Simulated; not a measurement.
# NGeCa3, a composed functional: a self-consistent calculation at fixed positions

Program: an electronic-structure code (development build), plane waves with its own PAW datasets. The cell is strained, with displaced atoms. It was generated, and needn't be a real material.

## Input

Lengths are in Å, energies in eV and positions fractional. Keys for the starting density, mixing and convergence are left out.

```yaml
crystal:
  lattice:
    - [4.687861, 0.023681, -0.069369]
    - [0.023681, 4.669673, -0.070174]
    - [-0.069369, -0.070174, 4.837199]
  atoms:
    - { symbol: "N", position: [0.499724, 0.513693, 0.496636] }
    - { symbol: Ge, position: [0.988109, 0.991852, 0.00266] }
    - { symbol: Ca, position: [0.003843, 0.500626, 0.494943] }
    - { symbol: Ca, position: [0.494547, 0.010174, 0.485163] }
    - { symbol: Ca, position: [0.494248, 0.482306, 0.02022] }
kpoints:
  mp_grid: { grid: [4, 4, 4], shift: [0.0, 0.0, 0.5] }
magnetization:
  spin_polarized: false
scf:
  occupations: { method: fermi_dirac, width: 0.0387 }
  lower_state_search: "off"
hamiltonian:
  pseudopotentials: { kind: paw }
  xc:
    exchange: { pbe: { weight: 1.0, kappa: 0.855, mu: 0.2721 } }
    correlation: { pbe: { weight: 1.0, beta: 0.0824 } }
basis:
  ecutwfc: 420
```

## Result

- Free energy: -10193.7148 eV per cell, -2038.7430 eV per atom (its zero depends on the PAW datasets)
- Energy extrapolated to zero smearing: -10193.7056 eV per cell
- Valence electrons: 49
- k-points at the start of the run: 32
- Spin: not polarised

Electrons near each atom are the smooth valence density's integral over a sphere (radii in Å: N 1.02, Ge 1.40, Ca 1.40). The spheres may overlap, only waves up to 11 Å⁻¹ are summed, and the values aren't ionic charges.

| Atom | Electrons |
|---|---|
| N 1 | 4.83 |
| Ge 2 | 12.80 |
| Ca 3 | 8.61 |
| Ca 4 | 8.62 |
| Ca 5 | 8.57 |

Long-wave Fourier components of the smooth valence density, as its integral over the cell times exp(-iG·r), in electrons:

| h k l | d, Å | Re | Im |
|---|---|---|---|
| 0 0 1 | 4.834 | -0.26 | -2.23 |
| 1 0 0 | 4.686 | -0.22 | 0.17 |
| 0 1 0 | 4.668 | -0.15 | -0.28 |
| 1 0 -1 | 3.414 | 8.22 | -0.16 |
| 0 1 -1 | 3.408 | 8.38 | -0.44 |
| 1 1 0 | 3.323 | 7.91 | 2.20 |
| 1 0 1 | 3.317 | 8.00 | 1.96 |
| 0 1 1 | 3.310 | 8.02 | 0.19 |
| 1 -1 0 | 3.292 | 8.00 | -0.34 |
| 1 1 -1 | 2.793 | 21.4 | 2.13 |
| 1 -1 1 | 2.721 | 21.2 | -0.29 |
| 1 -1 -1 | 2.720 | 21.3 | 0.18 |
| 1 1 1 | 2.687 | 21.1 | 1.62 |
| 0 0 2 | 2.417 | 24.7 | -0.12 |

This state isn't known to be the ground state.
